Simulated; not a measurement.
# Ho2P2Se8, LDA: a self-consistent calculation at fixed positions

Program: an electronic-structure code (development build), plane waves with its own PAW datasets. The cell is a known structure type with other elements put in, at an estimated volume. It was generated, and needn't be a real material.

## Input

Lengths are in Å, energies in eV and positions fractional. Keys for the starting density, mixing and convergence are left out.

```yaml
crystal:
  lattice:
    - [-4.317007, 4.317007, 3.777358]
    - [4.317007, -4.317007, 3.777358]
    - [4.317007, 4.317007, -3.777358]
  atoms:
    - { symbol: Ho, position: [0.875, 0.125, 0.75] }
    - { symbol: Ho, position: [0.125, 0.875, 0.25] }
    - { symbol: P, position: [0.625, 0.375, 0.25] }
    - { symbol: P, position: [0.375, 0.625, 0.75] }
    - { symbol: Se, position: [0.2922, 0.2165, 0.0757] }
    - { symbol: Se, position: [0.2165, 0.6408, 0.9243] }
    - { symbol: Se, position: [0.6408, 0.2165, 0.4243] }
    - { symbol: Se, position: [0.2165, 0.2922, 0.5757] }
    - { symbol: Se, position: [0.7078, 0.7835, 0.9243] }
    - { symbol: Se, position: [0.7835, 0.7078, 0.4243] }
    - { symbol: Se, position: [0.3592, 0.7835, 0.5757] }
    - { symbol: Se, position: [0.7835, 0.3592, 0.0757] }
kpoints:
  mp_grid: { grid: [3, 3, 3], shift: [0.0, 0.0, 0.0] }
magnetization:
  spin_polarized: false
scf:
  occupations: { method: fermi_dirac }
  lower_state_search: "off"
hamiltonian:
  pseudopotentials: { kind: paw }
  xc: lda
basis:
  ecutwfc: 420
```

## Result

- Free energy: -66713.7968 eV per cell, -5559.4831 eV per atom (its zero depends on the PAW datasets)
- Energy extrapolated to zero smearing: -66713.0561 eV per cell
- Valence electrons: 180
- k-points at the start of the run: 6
- Spin: not polarised

Electrons near each atom are the smooth valence density's integral over a sphere (radii in Å: Ho 1.40, P 1.39, Se 1.40). The spheres may overlap, only waves up to 11 Å⁻¹ are summed, and the values aren't ionic charges.

| Atom | Electrons |
|---|---|
| Ho 1 | 18.92 |
| Ho 2 | 18.92 |
| P 3 | 7.22 |
| P 4 | 7.22 |
| Se 5 | 15.52 |
| Se 6 | 15.52 |
| Se 7 | 15.52 |
| Se 8 | 15.52 |
| Se 9 | 15.52 |
| Se 10 | 15.52 |
| Se 11 | 15.52 |
| Se 12 | 15.52 |

Long-wave Fourier components of the smooth valence density, as its integral over the cell times exp(-iG·r), in electrons:

| h k l | d, Å | Re | Im |
|---|---|---|---|
| 0 1 0 | 5.686 | 6.72 | 0.00 |
| 0 1 -1 | 5.686 | -6.72 | 0.00 |
| 1 0 0 | 5.686 | 6.72 | 0.00 |
| 1 0 -1 | 5.686 | 6.72 | 0.00 |
| 1 -1 1 | 4.317 | -60.5 | 0.00 |
| 1 -1 -1 | 4.317 | 60.5 | 0.00 |
| 0 1 1 | 3.438 | -9.07 | 0.00 |
| 0 1 -2 | 3.438 | 9.07 | 0.00 |
| 1 0 1 | 3.438 | 9.07 | 0.00 |
| 1 0 -2 | 3.438 | 9.07 | 0.00 |
| 1 -2 0 | 3.438 | 9.07 | 0.00 |
| 1 -2 1 | 3.438 | 9.07 | 0.00 |
| 2 -1 0 | 3.438 | 9.07 | 0.00 |
| 2 -1 -1 | 3.438 | -9.07 | 0.00 |

This state isn't known to be the ground state.
